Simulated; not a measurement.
# EuP, PBE: a self-consistent calculation at fixed positions

Program: an electronic-structure code (development build), plane waves with its own PAW datasets. The cell is a known structure type with other elements put in, at an estimated volume. It was generated, and needn't be a real material.

## Input

Lengths are in Å, energies in eV and positions fractional. Keys for the starting density, mixing and convergence are left out.

```yaml
crystal:
  lattice:
    - [0.0, 2.81599205, 2.81599205]
    - [2.81599205, 0.0, 2.81599205]
    - [2.81599205, 2.81599205, 0.0]
  atoms:
    - { symbol: Eu, position: [0.0, 0.0, 0.0], spin: 6.0 }
    - { symbol: P, position: [0.5, 0.5, 0.5] }
kpoints:
  mp_grid: { grid: [6, 6, 6], shift: [0.0, 0.0, 0.0] }
magnetization:
  spin_polarized: true
scf:
  occupations: { method: gaussian, width: 0.0164 }
hamiltonian:
  pseudopotentials: { kind: paw }
  xc: pbe
basis:
  ecutwfc: 420
```

## Result

- Free energy: -9524.3441 eV per cell, -4762.1721 eV per atom (its zero depends on the PAW datasets)
- Energy extrapolated to zero smearing: -9524.3438 eV per cell
- Valence electrons: 22
- k-points at the start of the run: 16
- Spin: collinear
- Total spin moment of the cell: about 6.3 μB

Electrons near each atom are the smooth valence density's integral over a sphere (radii in Å: Eu 1.40, P 1.39). The spheres may overlap, only waves up to 11 Å⁻¹ are summed, and the values aren't ionic charges. The spin moments are the program's own, from other spheres that don't overlap.

| Atom | Electrons | Spin moment, μB |
|---|---|---|
| Eu 1 | 14.86 | 6.32 |
| P 2 | 4.63 | -0.17 |

Long-wave Fourier components of the smooth valence density, as its integral over the cell times exp(-iG·r), in electrons:

| h k l | d, Å | Re | Im |
|---|---|---|---|
| 0 0 1 | 3.252 | 8.15 | 0.00 |
| 0 1 0 | 3.252 | 8.15 | 0.00 |
| 1 0 0 | 3.252 | 8.15 | 0.00 |
| 1 1 1 | 3.252 | 8.15 | 0.00 |
| 0 1 1 | 2.816 | 10.7 | 0.00 |
| 1 0 1 | 2.816 | 10.7 | 0.00 |
| 1 1 0 | 2.816 | 10.7 | 0.00 |
| 0 1 -1 | 1.991 | 6.14 | 0.00 |
| 1 0 -1 | 1.991 | 6.14 | 0.00 |
| 1 1 2 | 1.991 | 6.14 | 0.00 |
| 1 2 1 | 1.991 | 6.14 | 0.00 |
| 1 -1 0 | 1.991 | 6.14 | 0.00 |
| 2 1 1 | 1.991 | 6.14 | 0.00 |
| 0 1 2 | 1.698 | 4.44 | 0.00 |

This state isn't known to be the ground state.
